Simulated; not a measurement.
# NiCr2Se4, PBE0: a self-consistent calculation at fixed positions

Program: an electronic-structure code (development build), plane waves with its own PAW datasets. The cell is a known structure type with other elements put in, at an estimated volume. It was generated, and needn't be a real material.

## Input

Lengths are in Å, energies in eV and positions fractional. Keys for the starting density, mixing and convergence are left out.

```yaml
crystal:
  lattice:
    - [0.0, 3.572929, 0.0]
    - [6.205614, 0.0, 0.0]
    - [-2.996173, 1.786465, -5.818087]
  atoms:
    - { symbol: Ni, position: [0.5, 0.5, 0.0] }
    - { symbol: Cr, position: [0.242, 0.7673, 0.516] }
    - { symbol: Cr, position: [0.758, 0.2327, 0.484] }
    - { symbol: Se, position: [0.87, 0.478, 0.26] }
    - { symbol: Se, position: [0.13, 0.522, 0.74] }
    - { symbol: Se, position: [0.381, 0.942, 0.238] }
    - { symbol: Se, position: [0.619, 0.058, 0.762] }
kpoints:
  mp_grid: { grid: [3, 2, 2], shift: [0, 0, 0] }
magnetization:
  spin_polarized: false
scf:
  occupations: { method: fermi_dirac }
hamiltonian:
  pseudopotentials: { kind: paw }
  xc: pbe0
basis:
  ecutwfc: 420
```

## Result

The hybrid ran on the mesh above. Its free energy and density were then corrected to a 5×3×3 mesh, by adding the change that a PBE run showed between the two meshes.

- Free energy: -34472.3275 eV per cell, -4924.6182 eV per atom (its zero depends on the PAW datasets)
- Valence electrons: 110
- k-points at the start of the run: 8
- Spin: not polarised

Electrons near each atom are the smooth valence density's integral over a sphere (radii in Å: Ni 1.38, Cr 1.40, Se 1.40). The spheres may overlap, only waves up to 11 Å⁻¹ are summed, and the values aren't ionic charges.

| Atom | Electrons |
|---|---|
| Ni 1 | 17.69 |
| Cr 2 | 13.34 |
| Cr 3 | 13.34 |
| Se 4 | 15.12 |
| Se 5 | 15.12 |
| Se 6 | 15.09 |
| Se 7 | 15.09 |

Long-wave Fourier components of the smooth valence density, as its integral over the cell times exp(-iG·r), in electrons:

| h k l | d, Å | Re | Im |
|---|---|---|---|
| 0 0 1 | 5.818 | -7.65 | 0.00 |
| 0 1 0 | 5.517 | -15.2 | 0.00 |
| 0 1 -1 | 5.434 | -18.9 | 0.00 |
| 1 0 0 | 3.416 | -14.5 | 0.00 |
| 1 0 1 | 3.416 | -14.5 | 0.00 |
| 0 1 1 | 3.316 | -10.2 | 0.00 |
| 0 1 -2 | 3.262 | -16.1 | 0.00 |
| 0 2 -1 | 3.102 | 11.8 | 0.00 |
| 1 1 0 | 3.096 | 10.2 | 0.00 |
| 1 -1 1 | 3.096 | 10.2 | 0.00 |
| 0 0 2 | 2.909 | -10.7 | 0.00 |
| 0 2 0 | 2.759 | 31.0 | 0.00 |
| 1 -1 0 | 2.744 | -39.0 | 0.00 |
| 1 1 1 | 2.744 | -39.0 | 0.00 |

This state isn't known to be the ground state.
